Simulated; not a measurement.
# O6Au4, r2SCAN: a self-consistent calculation at fixed positions

Program: an electronic-structure code (development build), plane waves with its own PAW datasets. The cell is strained, with displaced atoms. It was generated, and needn't be a real material.

## Input

Lengths are in Å, energies in eV and positions fractional. Keys for the starting density, mixing and convergence are left out.

```yaml
crystal:
  lattice:
    - [-0.177321, -0.062542, 3.82519]
    - [-0.051638, -5.519802, 1.998309]
    - [6.552445, -0.01387, -2.208908]
  atoms:
    - { symbol: O, position: [0.796795, 0.001938, 0.99659] }
    - { symbol: O, position: [0.558919, 0.496493, 0.497211] }
    - { symbol: O, position: [0.946966, 0.555166, 0.155739] }
    - { symbol: O, position: [0.312947, 0.449895, 0.831055] }
    - { symbol: O, position: [0.528159, 0.026796, 0.351915] }
    - { symbol: O, position: [0.202916, 0.997329, 0.655454] }
    - { symbol: Au, position: [0.574949, 0.747677, 0.898326] }
    - { symbol: Au, position: [0.362899, 0.29974, 0.080083] }
    - { symbol: Au, position: [0.455158, 0.205034, 0.591099] }
    - { symbol: Au, position: [0.059909, 0.780781, 0.40571] }
kpoints:
  mp_grid: { grid: [5, 4, 3], shift: [0.0, 0.5, 0.5] }
magnetization:
  spin_polarized: false
scf:
  occupations: { method: fermi_dirac, width: 0.0783 }
  lower_state_search: "off"
hamiltonian:
  pseudopotentials: { kind: paw }
  xc: r2scan
basis:
  ecutwfc: 500
```

## Result

- Free energy: -56049.4500 eV per cell, -5604.9450 eV per atom (its zero depends on the PAW datasets)
- Energy extrapolated to zero smearing: -56049.4494 eV per cell
- Valence electrons: 112
- k-points at the start of the run: 30
- Spin: not polarised

Electrons near each atom are the smooth valence density's integral over a sphere (radii in Å: O 0.95, Au 1.40). The spheres may overlap, only waves up to 11 Å⁻¹ are summed, and the values aren't ionic charges.

| Atom | Electrons |
|---|---|
| O 1 | 5.59 |
| O 2 | 5.57 |
| O 3 | 5.71 |
| O 4 | 5.61 |
| O 5 | 5.70 |
| O 6 | 5.68 |
| Au 7 | 18.08 |
| Au 8 | 18.01 |
| Au 9 | 18.12 |
| Au 10 | 18.14 |

Long-wave Fourier components of the smooth valence density, as the integral over the cell of the density times exp(-iG·r), in electrons:

| h k l | d, Å | Re | Im |
|---|---|---|---|
| 0 0 1 | 6.442 | -0.50 | 2.05 |
| 0 1 0 | 5.486 | 2.86 | 0.24 |
| 0 1 1 | 4.210 | -8.02 | 2.88 |
| 0 1 -1 | 4.144 | -12.5 | -2.54 |
| 1 1 -1 | 3.579 | -27.7 | -9.09 |
| 1 0 -1 | 3.519 | -7.23 | 23.3 |
| 1 1 0 | 3.428 | -13.6 | 25.7 |
| 1 0 0 | 3.357 | -23.4 | -12.1 |
| 0 0 2 | 3.221 | 21.8 | 1.77 |
| 1 1 -2 | 2.897 | -6.20 | 0.51 |
| 1 0 -2 | 2.875 | 1.11 | -3.14 |
| 0 1 2 | 2.797 | -34.4 | -0.28 |
| 0 1 -2 | 2.759 | 35.9 | -4.71 |
| 0 2 0 | 2.743 | -15.3 | 2.93 |

This state isn't known to be the ground state.
